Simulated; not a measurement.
# Cl4Hg2S4, BLYP: a self-consistent calculation at fixed positions

Program: an electronic-structure code (development build), plane waves with its own PAW datasets. The cell is a known structure type with other elements put in, at an estimated volume, with no exact symmetry. It was generated, and needn't be a real material.

## Input

Lengths are in Å, energies in eV and positions fractional. Keys for the starting density, mixing and convergence are left out.

```yaml
crystal:
  lattice:
    - [6.41327359, -0.00717538, -0.19393028]
    - [3.21297398, -5.75789134, -0.05221759]
    - [2.64986321, 0.04765035, -6.24090727]
  atoms:
    - { symbol: Cl, position: [0.431336, 0.592486, 0.233152] }
    - { symbol: Cl, position: [0.994373, 0.578727, 0.763977] }
    - { symbol: Cl, position: [0.556443, 0.416583, 0.778497] }
    - { symbol: Cl, position: [0.029816, 0.408037, 0.221274] }
    - { symbol: Hg, position: [0.136937, 0.748691, 0.996275] }
    - { symbol: Hg, position: [0.881022, 0.257378, 0.993621] }
    - { symbol: S, position: [0.858197, 0.013258, 0.326064] }
    - { symbol: S, position: [0.151208, 0.998266, 0.677601] }
    - { symbol: S, position: [0.653661, 0.979935, 0.152581] }
    - { symbol: S, position: [0.354532, 0.011478, 0.859433] }
kpoints:
  mp_grid: { grid: [4, 3, 3], shift: [0.0, 0.0, 0.5] }
magnetization:
  spin_polarized: false
scf:
  occupations: { method: gaussian, width: 0.1647 }
  lower_state_search: "off"
hamiltonian:
  pseudopotentials: { kind: paw }
  xc: blyp
basis:
  ecutwfc: 420
```

## Result

- Free energy: -35640.4671 eV per cell, -3564.0467 eV per atom (its zero depends on the PAW datasets)
- Energy extrapolated to zero smearing: -35640.3724 eV per cell
- Valence electrons: 92
- k-points at the start of the run: 19
- Spin: not polarised

Electrons near each atom are the smooth valence density's integral over a sphere (radii in Å: Cl 1.28, Hg 1.40, S 1.32). The spheres may overlap, only waves up to 11 Å⁻¹ are summed, and the values aren't ionic charges.

| Atom | Electrons |
|---|---|
| Cl 1 | 6.17 |
| Cl 2 | 6.18 |
| Cl 3 | 6.19 |
| Cl 4 | 6.17 |
| Hg 5 | 18.77 |
| Hg 6 | 18.76 |
| S 7 | 5.20 |
| S 8 | 5.27 |
| S 9 | 5.15 |
| S 10 | 5.22 |

Long-wave Fourier components of the smooth valence density, as its integral over the cell times exp(-iG·r), in electrons:

| h k l | d, Å | Re | Im |
|---|---|---|---|
| 0 0 1 | 6.157 | 39.7 | 0.95 |
| 0 1 0 | 5.754 | -2.41 | -0.20 |
| 1 1 0 | 5.217 | 24.0 | -1.67 |
| 1 0 0 | 5.181 | 24.0 | -2.56 |
| 1 0 1 | 5.009 | 23.7 | -0.88 |
| 1 1 1 | 4.985 | 22.4 | -1.42 |
| 0 1 -1 | 4.238 | -2.54 | 0.33 |
| 0 1 1 | 4.171 | -1.16 | -0.69 |
| 1 1 -1 | 3.410 | 11.9 | -2.01 |
| 1 0 -1 | 3.382 | 11.2 | -1.76 |
| 1 0 2 | 3.241 | 16.0 | -0.45 |
| 1 1 2 | 3.219 | 16.5 | 0.74 |
| 1 2 0 | 3.217 | -20.7 | 1.47 |
| 2 1 1 | 3.202 | 20.2 | -2.72 |

This state isn't known to be the ground state.
